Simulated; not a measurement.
# Nd4Se3O4, PBE: a self-consistent calculation at fixed positions

Program: an electronic-structure code (development build), plane waves with its own PAW datasets. The cell is strained, with displaced atoms. It was generated, and needn't be a real material.

## Input

Lengths are in Å, energies in eV and positions fractional. Keys for the starting density, mixing and convergence are left out.

```yaml
crystal:
  lattice:
    - [-8.639505, -0.012988, 0.026219]
    - [-0.006125, -4.107665, -0.014973]
    - [-0.016818, 2.077906, 6.405465]
  atoms:
    - { symbol: Nd, position: [0.991971, 0.985088, 0.979117] }
    - { symbol: Nd, position: [0.50545, 0.02831, 0.023169] }
    - { symbol: Nd, position: [0.754681, 0.687365, 0.379507] }
    - { symbol: Nd, position: [0.230768, 0.68086, 0.355571] }
    - { symbol: Se, position: [0.643938, 0.363935, 0.705239] }
    - { symbol: Se, position: [0.341492, 0.378221, 0.718693] }
    - { symbol: Se, position: [0.00207, 0.31308, 0.630428] }
    - { symbol: O, position: [0.767561, 0.098656, 0.186335] }
    - { symbol: O, position: [0.252618, 0.063937, 0.160105] }
    - { symbol: O, position: [0.990504, 0.62458, 0.174061] }
    - { symbol: O, position: [0.485095, 0.637591, 0.231106] }
kpoints:
  mp_grid: { grid: [2, 5, 3], shift: [0.0, 0.5, 0.0] }
magnetization:
  spin_polarized: false
scf:
  occupations: { method: fermi_dirac }
  lower_state_search: "off"
hamiltonian:
  pseudopotentials: { kind: paw }
  xc: pbe
basis:
  ecutwfc: 420
```

## Result

- Free energy: -48013.5887 eV per cell, -4364.8717 eV per atom (its zero depends on the PAW datasets)
- Energy extrapolated to zero smearing: -48012.3803 eV per cell
- Valence electrons: 128
- k-points at the start of the run: 16
- Spin: not polarised

Electrons near each atom are the smooth valence density's integral over a sphere (radii in Å: Nd 1.40, Se 1.40, O 0.95). The spheres may overlap, only waves up to 11 Å⁻¹ are summed, and the values aren't ionic charges.

| Atom | Electrons |
|---|---|
| Nd 1 | 11.49 |
| Nd 2 | 11.50 |
| Nd 3 | 11.48 |
| Nd 4 | 11.49 |
| Se 5 | 15.01 |
| Se 6 | 14.94 |
| Se 7 | 15.01 |
| O 8 | 5.64 |
| O 9 | 5.62 |
| O 10 | 5.64 |
| O 11 | 5.61 |

Long-wave Fourier components of the smooth valence density, as its integral over the cell times exp(-iG·r), in electrons:

| h k l | d, Å | Re | Im |
|---|---|---|---|
| 1 0 0 | 8.639 | -0.02 | -0.12 |
| 0 0 1 | 6.398 | -0.96 | 1.02 |
| 1 0 1 | 5.157 | -4.32 | -5.44 |
| 1 0 -1 | 5.126 | -4.78 | 2.04 |
| 2 0 0 | 4.320 | 4.93 | 0.51 |
| 0 1 -1 | 3.920 | -9.17 | 17.7 |
| 0 1 0 | 3.903 | -10.2 | -12.3 |
| 2 0 1 | 3.590 | 20.0 | 15.4 |
| 1 1 -1 | 3.571 | 3.05 | 1.66 |
| 2 0 -1 | 3.570 | 16.0 | -8.78 |
| 1 -1 1 | 3.568 | 0.65 | 2.37 |
| 1 1 0 | 3.563 | 5.50 | 3.22 |
| 1 -1 0 | 3.550 | 3.65 | -0.05 |
| 0 0 2 | 3.199 | -21.0 | -20.5 |

This state isn't known to be the ground state.
